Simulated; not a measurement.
# HPr, PBE: a self-consistent calculation at fixed positions

Program: an electronic-structure code (development build), plane waves with its own PAW datasets. The cell is a known structure type with other elements put in, then strained and with its atoms displaced. It was generated, and needn't be a real material.

## Input

Lengths are in Å, energies in eV and positions fractional. Keys for the starting density, mixing and convergence are left out.

```yaml
crystal:
  lattice:
    - [0.007747, 2.762519, 2.770939]
    - [2.756344, -0.011697, 2.790383]
    - [2.760318, 2.785936, -0.015671]
  atoms:
    - { symbol: H, position: [0.023023, 0.026072, 0.927114] }
    - { symbol: Pr, position: [0.444593, 0.569537, 0.460982] }
kpoints:
  mp_grid: { grid: [6, 6, 6], shift: [0.5, 0.0, 0.0] }
magnetization:
  spin_polarized: false
scf:
  occupations: { method: fermi_dirac }
  lower_state_search: "off"
hamiltonian:
  pseudopotentials: { kind: paw }
  xc: pbe
basis:
  ecutwfc: 420
```

## Result

- Free energy: -6950.2847 eV per cell, -3475.1423 eV per atom (its zero depends on the PAW datasets)
- Energy extrapolated to zero smearing: -6950.0531 eV per cell
- Valence electrons: 14
- k-points at the start of the run: 108
- Spin: not polarised

Electrons near each atom are the smooth valence density's integral over a sphere (radii in Å: H 0.66, Pr 1.40). The spheres may overlap, only waves up to 11 Å⁻¹ are summed, and the values aren't ionic charges.

| Atom | Electrons |
|---|---|
| H 1 | 0.59 |
| Pr 2 | 10.36 |

Long-wave Fourier components of the smooth valence density, as its integral over the cell times exp(-iG·r), in electrons:

| h k l | d, Å | Re | Im |
|---|---|---|---|
| 0 0 1 | 3.220 | -5.29 | -1.15 |
| 0 1 0 | 3.214 | -4.81 | 2.49 |
| 1 1 1 | 3.196 | -5.27 | -0.83 |
| 1 0 0 | 3.184 | -4.95 | -2.20 |
| 1 1 0 | 2.788 | 5.58 | -0.65 |
| 1 0 1 | 2.780 | 4.74 | 2.96 |
| 0 1 1 | 2.754 | 5.42 | -0.71 |
| 0 1 -1 | 1.981 | 2.25 | -1.79 |
| 1 2 1 | 1.961 | 2.69 | -0.66 |
| 1 1 2 | 1.961 | 2.52 | 1.16 |
| 1 0 -1 | 1.958 | 2.68 | 0.01 |
| 2 1 1 | 1.956 | 2.47 | 1.14 |
| 1 -1 0 | 1.952 | 2.06 | 1.66 |
| 1 1 -1 | 1.685 | -0.97 | 0.21 |

This state isn't known to be the ground state.
